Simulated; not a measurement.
# Fe2Li2As2Mn2Br4, PBE: a self-consistent calculation at fixed positions

Program: an electronic-structure code (development build), plane waves with its own PAW datasets. The cell is a stack of two films. It was generated, and needn't be a real material.

## Input

Lengths are in Å, energies in eV and positions fractional. Keys for the starting density, mixing and convergence are left out.

```yaml
crystal:
  lattice:
    - [3.855434, -0.000609, -0.027624]
    - [-0.968369, -6.836973, 0.03085]
    - [-0.075327, -0.037041, 10.523348]
  atoms:
    - { symbol: Fe, position: [0.539977, 0.883764, 0.082478] }
    - { symbol: Fe, position: [0.07884, 0.87487, 0.263662] }
    - { symbol: Li, position: [0.026776, 0.630782, 0.094915] }
    - { symbol: Li, position: [0.571232, 0.137402, 0.274557] }
    - { symbol: As, position: [0.01154, 0.078714, 0.083471] }
    - { symbol: As, position: [0.551873, 0.627972, 0.251871] }
    - { symbol: Mn, position: [0.330667, 0.600381, 0.443309] }
    - { symbol: Mn, position: [0.729812, 0.381554, 0.712288] }
    - { symbol: Br, position: [0.834575, 0.709985, 0.587301] }
    - { symbol: Br, position: [0.311017, 0.504594, 0.888352] }
    - { symbol: Br, position: [0.179324, 0.254576, 0.544031] }
    - { symbol: Br, position: [0.548934, 0.014597, 0.841] }
kpoints:
  mp_grid: { grid: [5, 3, 2], shift: [0.0, 0.0, 0.5] }
magnetization:
  spin_polarized: false
scf:
  occupations: { method: fermi_dirac }
  lower_state_search: "off"
hamiltonian:
  pseudopotentials: { kind: paw }
  xc: pbe
basis:
  ecutwfc: 420
```

## Result

- Free energy: -38010.2200 eV per cell, -3167.5183 eV per atom (its zero depends on the PAW datasets)
- Energy extrapolated to zero smearing: -38009.8586 eV per cell
- Valence electrons: 126
- k-points at the start of the run: 15
- Spin: not polarised

Electrons near each atom are the smooth valence density's integral over a sphere (radii in Å: Fe 1.40, Li 1.40, As 1.40, Mn 1.40, Br 1.40). The spheres may overlap, only waves up to 11 Å⁻¹ are summed, and the values aren't ionic charges.

| Atom | Electrons |
|---|---|
| Fe 1 | 15.87 |
| Fe 2 | 15.59 |
| Li 3 | 2.91 |
| Li 4 | 2.58 |
| As 5 | 14.25 |
| As 6 | 14.30 |
| Mn 7 | 14.41 |
| Mn 8 | 13.91 |
| Br 9 | 6.06 |
| Br 10 | 6.02 |
| Br 11 | 6.03 |
| Br 12 | 5.99 |

Long-wave Fourier components of the smooth valence density, as its integral over the cell times exp(-iG·r), in electrons:

| h k l | d, Å | Re | Im |
|---|---|---|---|
| 0 0 1 | 10.522 | 6.15 | -25.2 |
| 0 1 0 | 6.837 | 1.24 | 22.1 |
| 0 1 1 | 5.752 | 60.7 | -19.2 |
| 0 1 -1 | 5.715 | -1.61 | 17.2 |
| 0 0 2 | 5.261 | -11.0 | -17.0 |
| 0 1 2 | 4.184 | 0.79 | -19.4 |
| 0 1 -2 | 4.155 | 8.52 | 13.1 |
| 1 0 0 | 3.817 | -9.24 | -1.00 |
| 1 0 -1 | 3.604 | 14.2 | 8.44 |
| 1 0 1 | 3.573 | -14.8 | 6.02 |
| 1 -1 0 | 3.551 | 8.91 | 11.5 |
| 0 0 3 | 3.507 | -1.96 | -9.03 |
| 0 2 0 | 3.418 | 11.2 | -1.34 |
| 1 -1 -1 | 3.381 | -11.8 | 25.6 |

This state isn't known to be the ground state.
